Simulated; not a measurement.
# Se2Mn2Fe, r2SCAN: a self-consistent calculation at fixed positions

Program: an electronic-structure code (development build), plane waves with its own PAW datasets. The cell is a crystal's, with a point defect. It was generated, and needn't be a real material.

## Input

Lengths are in Å, energies in eV and positions fractional. Keys for the starting density, mixing and convergence are left out.

```yaml
crystal:
  lattice:
    - [-2.800431, 5.854355, 2.941894]
    - [2.835379, 0.025553, 2.925737]
    - [2.861108, 2.957604, -0.000176]
  atoms:
    - { symbol: Se, position: [0.206124, 0.729669, 0.480711] }
    - { symbol: Se, position: [0.730434, 0.226329, 0.500952] }
    - { symbol: Mn, position: [0.984789, 0.09344, 0.978685] }
    - { symbol: Mn, position: [0.520478, 0.457371, 0.986166] }
    - { symbol: Fe, position: [0.86433, 0.634808, 0.775665] }
kpoints:
  mp_grid: { grid: [3, 5, 5], shift: [0.0, 0.5, 0.0] }
magnetization:
  spin_polarized: false
scf:
  occupations: { method: fermi_dirac }
  lower_state_search: "off"
hamiltonian:
  pseudopotentials: { kind: paw }
  xc: r2scan
basis:
  ecutwfc: 500
```

## Result

- Free energy: -23244.6588 eV per cell, -4648.9318 eV per atom (its zero depends on the PAW datasets)
- Energy extrapolated to zero smearing: -23244.4870 eV per cell
- Valence electrons: 78
- k-points at the start of the run: 38
- Spin: not polarised

Electrons near each atom are the smooth valence density's integral over a sphere (radii in Å: Se 1.40, Mn 1.40, Fe 1.40). The spheres may overlap, only waves up to 11 Å⁻¹ are summed, and the values aren't ionic charges.

| Atom | Electrons |
|---|---|
| Se 1 | 15.05 |
| Se 2 | 15.12 |
| Mn 3 | 14.38 |
| Mn 4 | 14.04 |
| Fe 5 | 16.19 |

Long-wave Fourier components of the smooth valence density, as its integral over the cell times exp(-iG·r), in electrons:

| h k l | d, Å | Re | Im |
|---|---|---|---|
| 1 0 0 | 6.678 | 12.0 | 14.6 |
| 1 0 1 | 3.542 | -11.4 | 11.9 |
| 0 1 0 | 3.514 | -9.47 | 0.12 |
| 0 1 1 | 3.456 | -9.60 | -15.2 |
| 0 0 1 | 3.367 | 0.79 | 13.2 |
| 1 1 1 | 3.366 | -1.99 | -22.4 |
| 2 0 0 | 3.339 | -1.30 | 2.32 |
| 1 -1 0 | 3.326 | -2.84 | -10.8 |
| 2 0 1 | 2.936 | 27.2 | 11.0 |
| 1 1 0 | 2.930 | 27.9 | 3.50 |
| 1 -1 -1 | 2.839 | 27.6 | -2.51 |
| 2 1 1 | 2.695 | 3.11 | -13.9 |
| 1 0 -1 | 2.657 | 9.01 | -3.77 |
| 2 -1 0 | 2.630 | 4.18 | 5.01 |

This state isn't known to be the ground state.
